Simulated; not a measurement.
# W2O4, PBE +U: a self-consistent calculation at fixed positions

Program: an electronic-structure code (development build), plane waves with its own PAW datasets. The cell is a known structure type with other elements put in, at an estimated volume. It was generated, and needn't be a real material.

## Input

Lengths are in Å, energies in eV and positions fractional. Keys for the starting density, mixing and convergence are left out.

```yaml
crystal:
  lattice:
    - [4.64931411, 0.0, 0.0]
    - [0.0, 4.64931411, 0.0]
    - [0.0, 0.0, 3.05623442]
  atoms:
    - { symbol: W, position: [0.0, 0.0, 0.0], spin: 2.0 }
    - { symbol: W, position: [0.5, 0.5, 0.5], spin: -2.0 }
    - { symbol: O, position: [0.304, 0.304, 0.0] }
    - { symbol: O, position: [0.696, 0.696, 0.0] }
    - { symbol: O, position: [0.804, 0.196, 0.5] }
    - { symbol: O, position: [0.196, 0.804, 0.5] }
kpoints:
  mp_grid: { grid: [4, 4, 6], shift: [0.5, 0.5, 0.5] }
magnetization:
  spin_polarized: true
scf:
  occupations: { method: fermi_dirac, width: 0.0564 }
hamiltonian:
  pseudopotentials: { kind: paw }
  xc: pbe
  hubbard:
    projectors: all-electron-ortho-atomic
    sites: [{ species: W, l: d, u_eff: 1.83 }]
basis:
  ecutwfc: 420
```

## Result

- Free energy: -23035.4617 eV per cell, -3839.2436 eV per atom (its zero depends on the PAW datasets)
- Energy extrapolated to zero smearing: -23035.4551 eV per cell
- Valence electrons: 52
- k-points at the start of the run: 48 (the crystal's symmetry wasn't imposed)
- Spin: collinear
- Total spin moment of the cell: about -4.0 μB

Electrons near each atom are the smooth valence density's integral over a sphere (radii in Å: W 1.40, O 0.95). The spheres may overlap, only waves up to 11 Å⁻¹ are summed, and the values aren't ionic charges. The spin moments are the program's own, from other spheres that don't overlap.

| Atom | Electrons | Spin moment, μB |
|---|---|---|
| W 1 | 13.10 | -0.98 |
| W 2 | 13.10 | -0.98 |
| O 3 | 5.87 | -0.02 |
| O 4 | 5.87 | -0.02 |
| O 5 | 5.87 | -0.02 |
| O 6 | 5.87 | -0.02 |

Long-wave Fourier components of the smooth valence density, as its integral over the cell times exp(-iG·r), in electrons:

| h k l | d, Å | Re | Im |
|---|---|---|---|
| 1 1 0 | 3.288 | 18.0 | 0.00 |
| 1 -1 0 | 3.288 | 18.0 | 0.00 |
| 0 1 1 | 2.554 | 6.61 | 0.00 |
| 0 1 -1 | 2.554 | 6.61 | 0.00 |
| 1 0 1 | 2.554 | 6.61 | 0.00 |
| 1 0 -1 | 2.554 | 6.61 | 0.00 |
| 0 2 0 | 2.325 | -0.84 | 0.00 |
| 2 0 0 | 2.325 | -0.84 | 0.00 |
| 1 1 1 | 2.238 | -12.4 | 0.00 |
| 1 1 -1 | 2.238 | -12.4 | 0.00 |
| 1 -1 1 | 2.238 | 12.4 | 0.00 |
| 1 -1 -1 | 2.238 | 12.4 | 0.00 |
| 1 2 0 | 2.079 | 7.66 | 0.00 |
| 1 -2 0 | 2.079 | -7.66 | 0.00 |

This state isn't known to be the ground state.
